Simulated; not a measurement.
# Ce2Ir6, PBE +U: a self-consistent calculation at fixed positions

Program: an electronic-structure code (development build), plane waves with its own PAW datasets. The cell is a known structure type with other elements put in, at an estimated volume. It was generated, and needn't be a real material.

## Input

Lengths are in Å, energies in eV and positions fractional. Keys for the starting density, mixing and convergence are left out.

```yaml
crystal:
  lattice:
    - [3.58541879, 3.58541879, 7.17083758]
    - [-3.58541879, 3.58541879, 0.0]
    - [3.58541879, 3.58541879, 0.0]
  atoms:
    - { symbol: Ce, position: [0.0, 0.0, 0.0], spin: 1.0 }
    - { symbol: Ce, position: [0.5, 0.5, 0.0], spin: 1.0 }
    - { symbol: Ir, position: [0.25, 0.0, 0.25], spin: 1.0 }
    - { symbol: Ir, position: [0.75, 0.5, 0.25], spin: 1.0 }
    - { symbol: Ir, position: [0.25, 0.5, 0.75], spin: 1.0 }
    - { symbol: Ir, position: [0.75, 0.0, 0.75], spin: 1.0 }
    - { symbol: Ir, position: [0.0, 0.5, 0.5], spin: 1.0 }
    - { symbol: Ir, position: [0.5, 0.0, 0.5], spin: 1.0 }
kpoints:
  mp_grid: { grid: [3, 4, 4], shift: [0.0, 0.0, 0.0] }
magnetization:
  spin_polarized: true
scf:
  occupations: { method: gaussian, width: 0.1212 }
hamiltonian:
  pseudopotentials: { kind: paw }
  xc: pbe
  hubbard:
    projectors: all-electron-ortho-atomic
    sites:
      - { species: Ce, l: f, u_eff: 4.09 }
      - { species: Ir, l: d, u_eff: 3.75 }
basis:
  ecutwfc: 420
```

## Result

- Free energy: -84741.2572 eV per cell, -10592.6572 eV per atom (its zero depends on the PAW datasets)
- Energy extrapolated to zero smearing: -84741.2399 eV per cell
- Valence electrons: 126
- k-points at the start of the run: 26 (the crystal's symmetry wasn't imposed)
- Spin: collinear
- Total spin moment of the cell: about 6.3 μB

Electrons near each atom are the smooth valence density's integral over a sphere (radii in Å: Ce 1.40, Ir 1.40). The spheres may overlap, only waves up to 11 Å⁻¹ are summed, and the values aren't ionic charges. The spin moments are the program's own, from other spheres that don't overlap.

| Atom | Electrons | Spin moment, μB |
|---|---|---|
| Ce 1 | 9.27 | -1.07 |
| Ce 2 | 9.27 | -1.06 |
| Ir 3 | 15.62 | 1.43 |
| Ir 4 | 15.68 | 1.15 |
| Ir 5 | 15.68 | 1.15 |
| Ir 6 | 15.62 | 1.43 |
| Ir 7 | 15.47 | 1.63 |
| Ir 8 | 15.46 | 1.66 |

Long-wave Fourier components of the smooth valence density, as its integral over the cell times exp(-iG·r), in electrons:

| h k l | d, Å | Re | Im |
|---|---|---|---|
| 0 1 0 | 5.071 | -0.07 | 0.00 |
| 1 0 1 | 5.071 | 0.06 | 0.00 |
| 0 0 1 | 4.140 | -11.4 | 0.00 |
| 1 1 0 | 4.140 | -11.5 | 0.00 |
| 1 -1 0 | 4.140 | -11.4 | 0.00 |
| 2 0 1 | 4.140 | -11.5 | 0.00 |
| 1 1 1 | 3.585 | -11.5 | 0.00 |
| 1 -1 1 | 3.585 | -11.4 | 0.00 |
| 2 0 0 | 3.585 | -11.5 | 0.00 |
| 0 1 -1 | 3.207 | 0.02 | 0.00 |
| 2 1 1 | 3.207 | -0.03 | 0.00 |
| 1 0 -1 | 2.928 | -0.09 | 0.00 |
| 2 1 0 | 2.928 | 0.04 | 0.00 |
| 2 -1 0 | 2.928 | 0.19 | 0.00 |

A later search on this cell and these settings reached a lower state, so the state above isn't the ground state. An open f shell has many self-consistent states, and a run often ends in a higher one.
